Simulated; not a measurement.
# Mn3TbSi4Pr2, r2SCAN: a self-consistent calculation at fixed positions

Program: an electronic-structure code (development build), plane waves with its own PAW datasets. The cell is a crystal's, with a point defect. It was generated, and needn't be a real material.

## Input

Lengths are in Å, energies in eV and positions fractional. Keys for the starting density, mixing and convergence are left out.

```yaml
crystal:
  lattice:
    - [-2.001598, 1.980291, 4.911229]
    - [4.029881, -0.002194, 0.011793]
    - [1.997209, 6.144892, -4.996336]
  atoms:
    - { symbol: Mn, position: [0.123446, 0.254716, 0.622916] }
    - { symbol: Mn, position: [0.614993, 0.243552, 0.129357] }
    - { symbol: Mn, position: [0.370476, 0.751779, 0.873722] }
    - { symbol: Tb, position: [0.87408, 0.754468, 0.372182] }
    - { symbol: Si, position: [0.054083, 0.375348, 0.313715] }
    - { symbol: Si, position: [0.570914, 0.380587, 0.814102] }
    - { symbol: Si, position: [0.438217, 0.627409, 0.190796] }
    - { symbol: Si, position: [0.92643, 0.619066, 0.680635] }
    - { symbol: Pr, position: [0.99986, 0.005048, 0.003456] }
    - { symbol: Pr, position: [0.517547, 0.014753, 0.500792] }
kpoints:
  mp_grid: { grid: [4, 5, 3], shift: [0.0, 0.5, 0.0] }
magnetization:
  spin_polarized: false
scf:
  occupations: { method: fermi_dirac, width: 0.0236 }
  lower_state_search: standard
hamiltonian:
  pseudopotentials: { kind: paw }
  xc: r2scan
basis:
  ecutwfc: 500
```

## Result

- Free energy: -38113.3312 eV per cell, -3811.3331 eV per atom (its zero depends on the PAW datasets)
- Energy extrapolated to zero smearing: -38113.3035 eV per cell
- Valence electrons: 106
- k-points at the start of the run: 31
- Spin: not polarised

Electrons near each atom are the smooth valence density's integral over a sphere (radii in Å: Mn 1.40, Tb 1.40, Si 1.40, Pr 1.40). The spheres may overlap, only waves up to 11 Å⁻¹ are summed, and the values aren't ionic charges.

| Atom | Electrons |
|---|---|
| Mn 1 | 14.91 |
| Mn 2 | 14.97 |
| Mn 3 | 14.74 |
| Tb 4 | 17.85 |
| Si 5 | 4.14 |
| Si 6 | 3.75 |
| Si 7 | 3.98 |
| Si 8 | 3.96 |
| Pr 9 | 10.44 |
| Pr 10 | 10.51 |

Long-wave Fourier components of the smooth valence density, as its integral over the cell times exp(-iG·r), in electrons:

| h k l | d, Å | Re | Im |
|---|---|---|---|
| 0 0 1 | 7.569 | -2.78 | -3.14 |
| 1 0 0 | 5.063 | 1.63 | 2.60 |
| 1 0 -1 | 4.938 | -36.1 | -2.00 |
| 0 0 2 | 3.785 | 8.63 | 1.42 |
| 0 1 0 | 3.739 | 10.0 | 0.84 |
| 1 0 1 | 3.729 | 9.33 | -2.86 |
| 1 -1 -1 | 3.724 | 9.80 | 1.95 |
| 1 0 -2 | 3.582 | 2.11 | -1.69 |
| 0 1 1 | 3.547 | 1.47 | -1.24 |
| 1 -1 0 | 3.543 | 0.89 | -0.71 |
| 0 1 -1 | 3.186 | -0.25 | 0.69 |
| 1 -1 -2 | 3.170 | -0.55 | 0.23 |
| 1 -1 1 | 2.862 | -27.4 | -1.53 |
| 0 1 2 | 2.859 | -27.5 | -0.87 |

This state isn't known to be the ground state.
